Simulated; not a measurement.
# NaCrS2, r2SCAN: a self-consistent calculation at fixed positions

Program: an electronic-structure code (development build), plane waves with its own PAW datasets. The cell matches entry 9012109 of the Crystallography Open Database, at 1.049 times its volume per atom.

## Input

Lengths are in Å, energies in eV and positions fractional. Keys for the starting density, mixing and convergence are left out.

```yaml
crystal:
  lattice:
    - [1.80601068, 1.0427039, 6.60266]
    - [-1.80601068, 1.0427039, 6.60266]
    - [0.0, -2.08539764, 6.60266]
  atoms:
    - { symbol: Na, position: [0.5, 0.5, 0.5] }
    - { symbol: Cr, position: [0.0, 0.0, 0.0] }
    - { symbol: S, position: [0.2662, 0.2662, 0.2662] }
    - { symbol: S, position: [0.7338, 0.7338, 0.7338] }
kpoints:
  mp_grid: { grid: [6, 6, 6], shift: [0.5, 0.5, 0.5] }
magnetization:
  spin_polarized: false
scf:
  occupations: { method: fermi_dirac, width: 0.0484 }
  lower_state_search: "off"
hamiltonian:
  pseudopotentials: { kind: paw }
  xc: r2scan
basis:
  ecutwfc: 500
```

## Result

- Free energy: -6685.5826 eV per cell, -1671.3956 eV per atom (its zero depends on the PAW datasets)
- Energy extrapolated to zero smearing: -6685.5509 eV per cell
- Valence electrons: 35
- k-points at the start of the run: 28
- Spin: not polarised

Electrons near each atom are the smooth valence density's integral over a sphere (radii in Å: Na 1.40, Cr 1.40, S 1.32). The spheres may overlap, only waves up to 11 Å⁻¹ are summed, and the values aren't ionic charges.

| Atom | Electrons |
|---|---|
| Na 1 | 8.27 |
| Cr 2 | 13.18 |
| S 3 | 5.38 |
| S 4 | 5.38 |

Long-wave Fourier components of the smooth valence density, as its integral over the cell times exp(-iG·r), in electrons:

| h k l | d, Å | Re | Im |
|---|---|---|---|
| 1 1 1 | 6.603 | 7.51 | 0.00 |
| 2 2 2 | 3.301 | 11.6 | 0.00 |
| 0 1 0 | 3.090 | 2.21 | 0.00 |
| 1 0 0 | 3.090 | 2.21 | 0.00 |
| 0 0 1 | 3.090 | 2.21 | 0.00 |
| 0 1 1 | 2.983 | 10.8 | 0.00 |
| 1 0 1 | 2.983 | 10.8 | 0.00 |
| 1 1 0 | 2.983 | 10.8 | 0.00 |
| 1 2 1 | 2.645 | 18.5 | 0.00 |
| 2 1 1 | 2.645 | 18.5 | 0.00 |
| 1 1 2 | 2.645 | 18.5 | 0.00 |
| 2 2 1 | 2.455 | 0.31 | 0.00 |
| 1 2 2 | 2.455 | 0.31 | 0.00 |
| 2 1 2 | 2.455 | 0.31 | 0.00 |

This state isn't known to be the ground state.
